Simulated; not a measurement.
# V2O8Cs4Na2, LDA: a self-consistent calculation at fixed positions

Program: an electronic-structure code (development build), plane waves with its own PAW datasets. The cell is a slab in vacuum. It was generated, and needn't be a real material.

## Input

Lengths are in Å, energies in eV and positions fractional. Keys for the starting density, mixing and convergence are left out.

```yaml
crystal:
  lattice:
    - [6.188129, 0.0, 0.0]
    - [-0.009947, -6.261633, 0.0]
    - [0.0, 0.0, 23.69668226]
  atoms:
    - { symbol: V, position: [0.2432, 0.245372, 0.52940574] }
    - { symbol: V, position: [0.702357, 0.751095, 0.3587] }
    - { symbol: O, position: [0.242858, 0.243041, 0.60256734] }
    - { symbol: O, position: [0.630642, 0.743525, 0.6413] }
    - { symbol: Cs, position: [0.735871, 0.247493, 0.62147735] }
    - { symbol: Cs, position: [0.13871, 0.75022, 0.61971632] }
    - { symbol: O, position: [0.513915, 0.245834, 0.50551659] }
    - { symbol: O, position: [0.439432, 0.751085, 0.38178442] }
    - { symbol: Na, position: [0.838995, 0.248166, 0.45219246] }
    - { symbol: Na, position: [0.112006, 0.748778, 0.43595529] }
    - { symbol: O, position: [0.834371, 0.533062, 0.38223744] }
    - { symbol: O, position: [0.118469, 0.023072, 0.50487494] }
    - { symbol: O, position: [0.112425, 0.469498, 0.50397796] }
    - { symbol: O, position: [0.838272, 0.971824, 0.3825315] }
    - { symbol: Cs, position: [0.335129, 0.24593, 0.37669985] }
    - { symbol: Cs, position: [0.615418, 0.749539, 0.50834098] }
kpoints:
  mp_grid: { grid: [3, 3, 1], shift: [0.0, 0.5, 0.0] }
magnetization:
  spin_polarized: false
scf:
  occupations: { method: fermi_dirac }
  lower_state_search: "off"
hamiltonian:
  pseudopotentials: { kind: paw }
  xc: lda
efield:
  axis: 3
  dipole_correction: true
  amplitude: 0.094
basis:
  ecutwfc: 420
```

## Result

- Free energy: -35123.9805 eV per cell, -2195.2488 eV per atom (its zero depends on the PAW datasets)
- Energy extrapolated to zero smearing: -35123.8164 eV per cell
- Valence electrons: 128
- k-points at the start of the run: 5
- Spin: not polarised

Electrons near each atom are the smooth valence density's integral over a sphere (radii in Å: V 1.40, O 0.95, Cs 1.40, Na 1.40). The spheres may overlap, only waves up to 11 Å⁻¹ are summed, and the values aren't ionic charges.

| Atom | Electrons |
|---|---|
| V 1 | 14.67 |
| V 2 | 14.12 |
| O 3 | 5.60 |
| O 4 | 5.31 |
| Cs 5 | 6.67 |
| Cs 6 | 6.67 |
| O 7 | 5.62 |
| O 8 | 5.62 |
| Na 9 | 8.34 |
| Na 10 | 8.34 |
| O 11 | 5.64 |
| O 12 | 5.67 |
| O 13 | 5.64 |
| O 14 | 5.62 |
| Cs 15 | 6.66 |
| Cs 16 | 6.67 |

Long-wave Fourier components of the smooth valence density, as its integral over the cell times exp(-iG·r), in electrons:

| h k l | d, Å | Re | Im |
|---|---|---|---|
| 0 0 1 | 23.697 | -105 | -10.6 |
| 0 0 2 | 11.848 | 51.6 | 14.9 |
| 0 0 3 | 7.899 | 0.03 | -10.7 |
| 0 1 0 | 6.262 | 0.98 | 0.41 |
| 1 0 0 | 6.188 | 2.65 | 0.49 |
| 0 1 1 | 6.054 | 10.3 | 4.96 |
| 0 1 -1 | 6.054 | -12.1 | 5.14 |
| 1 0 1 | 5.987 | 6.08 | 4.61 |
| 1 0 -1 | 5.987 | -15.1 | 4.34 |
| 0 0 4 | 5.924 | -22.6 | 1.35 |
| 0 1 2 | 5.536 | -16.5 | -17.0 |
| 0 1 -2 | 5.536 | 17.8 | -17.0 |
| 1 0 2 | 5.485 | -8.20 | -13.7 |
| 1 0 -2 | 5.485 | 24.5 | -16.6 |

This state isn't known to be the ground state.
